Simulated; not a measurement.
# Ir4Tm2, PBE: a self-consistent calculation at fixed positions

Program: an electronic-structure code (development build), plane waves with its own PAW datasets. The cell is a known structure type with other elements put in, then strained and with its atoms displaced. It was generated, and needn't be a real material.

## Input

Lengths are in Å, energies in eV and positions fractional. Keys for the starting density, mixing and convergence are left out.

```yaml
crystal:
  lattice:
    - [0.076003, 3.762765, 3.741041]
    - [3.787895, 0.060969, 3.756075]
    - [3.819813, 3.809717, 0.029051]
  atoms:
    - { symbol: Ir, position: [0.649638, 0.645485, 0.583834] }
    - { symbol: Ir, position: [0.142062, 0.627561, 0.599303] }
    - { symbol: Ir, position: [0.60004, 0.622953, 0.135218] }
    - { symbol: Ir, position: [0.654393, 0.108615, 0.591559] }
    - { symbol: Tm, position: [0.037307, 0.996241, 0.00405] }
    - { symbol: Tm, position: [0.271829, 0.234967, 0.257462] }
kpoints:
  mp_grid: { grid: [4, 4, 4], shift: [0.5, 0.0, 0.0] }
magnetization:
  spin_polarized: false
scf:
  occupations: { method: fermi_dirac }
  lower_state_search: "off"
hamiltonian:
  pseudopotentials: { kind: paw }
  xc: pbe
basis:
  ecutwfc: 420
```

## Result

- Free energy: -73567.2984 eV per cell, -12261.2164 eV per atom (its zero depends on the PAW datasets)
- Energy extrapolated to zero smearing: -73566.8832 eV per cell
- Valence electrons: 114
- k-points at the start of the run: 32
- Spin: not polarised

Electrons near each atom are the smooth valence density's integral over a sphere (radii in Å: Ir 1.40, Tm 1.40). The spheres may overlap, only waves up to 11 Å⁻¹ are summed, and the values aren't ionic charges.

| Atom | Electrons |
|---|---|
| Ir 1 | 16.17 |
| Ir 2 | 16.27 |
| Ir 3 | 16.23 |
| Ir 4 | 16.22 |
| Tm 5 | 21.05 |
| Tm 6 | 21.03 |

Long-wave Fourier components of the smooth valence density, as its integral over the cell times exp(-iG·r), in electrons:

| h k l | d, Å | Re | Im |
|---|---|---|---|
| 1 1 1 | 4.396 | 4.36 | -6.81 |
| 0 0 1 | 4.351 | -6.33 | -7.75 |
| 0 1 0 | 4.302 | 4.29 | 2.30 |
| 1 0 0 | 4.279 | -1.70 | -4.17 |
| 0 1 1 | 3.764 | 0.24 | -1.25 |
| 1 0 1 | 3.755 | -0.51 | -1.32 |
| 1 1 0 | 3.734 | 0.74 | -2.43 |
| 1 1 2 | 2.697 | 28.3 | -3.56 |
| 1 2 1 | 2.667 | 29.1 | -2.48 |
| 2 1 1 | 2.652 | 26.9 | -5.96 |
| 0 1 -1 | 2.643 | 28.1 | -1.78 |
| 1 0 -1 | 2.636 | 27.7 | -10.7 |
| 1 -1 0 | 2.621 | 28.2 | -2.76 |
| 1 2 2 | 2.294 | 23.9 | -23.9 |

This state isn't known to be the ground state.
